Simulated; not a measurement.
# Ir4Lu4Sn4, r2SCAN: a self-consistent calculation at fixed positions

Program: an electronic-structure code (development build), plane waves with its own PAW datasets. The cell is a known structure type with other elements put in, at an estimated volume. It was generated, and needn't be a real material.

## Input

Lengths are in Å, energies in eV and positions fractional. Keys for the starting density, mixing and convergence are left out.

```yaml
crystal:
  lattice:
    - [7.094923, 0.0, 0.0]
    - [0.0, 4.461805, 0.0]
    - [0.0, 0.0, 8.01139]
  atoms:
    - { symbol: Ir, position: [0.338, 0.25, 0.43821] }
    - { symbol: Ir, position: [0.162, 0.75, 0.93821] }
    - { symbol: Ir, position: [0.838, 0.25, 0.06179] }
    - { symbol: Ir, position: [0.662, 0.75, 0.56179] }
    - { symbol: Lu, position: [0.9902, 0.25, 0.6899] }
    - { symbol: Lu, position: [0.5098, 0.75, 0.1899] }
    - { symbol: Lu, position: [0.4902, 0.25, 0.8101] }
    - { symbol: Lu, position: [0.0098, 0.75, 0.3101] }
    - { symbol: Sn, position: [0.2118, 0.25, 0.1152] }
    - { symbol: Sn, position: [0.2882, 0.75, 0.6152] }
    - { symbol: Sn, position: [0.7118, 0.25, 0.3848] }
    - { symbol: Sn, position: [0.7882, 0.75, 0.8848] }
kpoints:
  mp_grid: { grid: [3, 4, 3], shift: [0.0, 0.5, 0.5] }
magnetization:
  spin_polarized: false
scf:
  occupations: { method: fermi_dirac, width: 0.0532 }
  lower_state_search: "off"
hamiltonian:
  pseudopotentials: { kind: paw }
  xc: r2scan
basis:
  ecutwfc: 500
```

## Result

- Free energy: -130933.7036 eV per cell, -10911.1420 eV per atom (its zero depends on the PAW datasets)
- Energy extrapolated to zero smearing: -130933.6776 eV per cell
- Valence electrons: 224
- k-points at the start of the run: 8
- Spin: not polarised

Electrons near each atom are the smooth valence density's integral over a sphere (radii in Å: Ir 1.40, Lu 1.40, Sn 1.40). The spheres may overlap, only waves up to 11 Å⁻¹ are summed, and the values aren't ionic charges.

| Atom | Electrons |
|---|---|
| Ir 1 | 16.00 |
| Ir 2 | 16.00 |
| Ir 3 | 16.00 |
| Ir 4 | 16.00 |
| Lu 5 | 22.79 |
| Lu 6 | 22.79 |
| Lu 7 | 22.79 |
| Lu 8 | 22.79 |
| Sn 9 | 12.56 |
| Sn 10 | 12.56 |
| Sn 11 | 12.56 |
| Sn 12 | 12.56 |

Long-wave Fourier components of the smooth valence density, as its integral over the cell times exp(-iG·r), in electrons:

| h k l | d, Å | Re | Im |
|---|---|---|---|
| 1 0 1 | 5.311 | 4.07 | 0.00 |
| 1 0 -1 | 5.311 | 4.07 | 0.00 |
| 0 0 2 | 4.006 | -16.8 | 0.00 |
| 0 1 1 | 3.898 | 27.6 | 0.00 |
| 0 1 -1 | 3.898 | -27.6 | 0.00 |
| 2 0 0 | 3.547 | 20.3 | 0.00 |
| 1 0 2 | 3.488 | -5.03 | 0.00 |
| 1 0 -2 | 3.488 | 5.03 | 0.00 |
| 1 1 1 | 3.416 | 7.47 | 0.00 |
| 1 1 -1 | 3.416 | 7.47 | 0.00 |
| 1 -1 1 | 3.416 | -7.47 | 0.00 |
| 1 -1 -1 | 3.416 | -7.47 | 0.00 |
| 2 0 1 | 3.244 | -4.28 | 0.00 |
| 2 0 -1 | 3.244 | 4.28 | 0.00 |

This state isn't known to be the ground state.
